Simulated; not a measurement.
# Ru3LuB2, r2SCAN with spin-orbit coupling: a self-consistent calculation at fixed positions

Program: an electronic-structure code (development build), plane waves with its own PAW datasets. The cell matches entry 4331427 of the Crystallography Open Database, at 0.975 times its volume per atom.

## Input

Lengths are in Å, energies in eV and positions fractional. Keys for the starting density, mixing and convergence are left out.

```yaml
crystal:
  lattice:
    - [2.696785, 4.670967, 0.0]
    - [-2.696785, 4.670967, 0.0]
    - [0.0, 0.0, 2.990809]
  atoms:
    - { symbol: Ru, position: [0.5, 0.5, 0.5], spin: 2, spin_axis: [0.0, 0.0, 1.0] }
    - { symbol: Ru, position: [0.5, 0.0, 0.5], spin: 2, spin_axis: [0.0, 0.0, 1.0] }
    - { symbol: Ru, position: [0.0, 0.5, 0.5], spin: 2, spin_axis: [0.0, 0.0, 1.0] }
    - { symbol: Lu, position: [0.0, 0.0, 0.0] }
    - { symbol: B, position: [0.3333, 0.3334, 0.0] }
    - { symbol: B, position: [0.6666, 0.6667, 0.0] }
kpoints:
  mp_grid: { grid: [4, 4, 6], shift: [0.0, 0.0, 0.0] }
magnetization:
  noncollinear: true
  spin_orbit: true
scf:
  occupations: { method: fermi_dirac }
hamiltonian:
  pseudopotentials: { kind: paw_fr }
  xc: r2scan
basis:
  ecutwfc: 500
```

## Result

- Free energy: -32687.7398 eV per cell, -5447.9566 eV per atom (its zero depends on the PAW datasets)
- Energy extrapolated to zero smearing: -32687.6752 eV per cell
- Valence electrons: 79
- k-points at the start of the run: 40
- Spin: spinor wavefunctions, with every site's spin moment under 0.01 μB

Electrons near each atom are the smooth valence density's integral over a sphere (radii in Å: Ru 1.40, Lu 1.40, B 1.15). The spheres may overlap, only waves up to 11 Å⁻¹ are summed, and the values aren't ionic charges.

| Atom | Electrons |
|---|---|
| Ru 1 | 15.67 |
| Ru 2 | 15.67 |
| Ru 3 | 15.67 |
| Lu 4 | 22.97 |
| B 5 | 3.27 |
| B 6 | 3.27 |

Long-wave Fourier components of the smooth valence density, as its integral over the cell times exp(-iG·r), in electrons:

| h k l | d, Å | Re | Im |
|---|---|---|---|
| 0 1 0 | 4.671 | 5.90 | 0.00 |
| 1 0 0 | 4.671 | 5.90 | 0.00 |
| 1 1 0 | 4.671 | 5.90 | 0.00 |
| 0 0 1 | 2.991 | -9.01 | 0.00 |
| 1 -1 0 | 2.697 | 9.50 | 0.00 |
| 1 2 0 | 2.697 | 9.50 | 0.00 |
| 2 1 0 | 2.697 | 9.50 | 0.00 |
| 0 1 1 | 2.519 | 22.3 | 0.00 |
| 0 1 -1 | 2.519 | 22.3 | 0.00 |
| 1 0 1 | 2.519 | 22.3 | 0.00 |
| 1 0 -1 | 2.519 | 22.3 | 0.00 |
| 1 1 1 | 2.519 | 22.3 | 0.00 |
| 1 1 -1 | 2.519 | 22.3 | 0.00 |
| 0 2 0 | 2.336 | 35.4 | 0.00 |

This state isn't known to be the ground state.
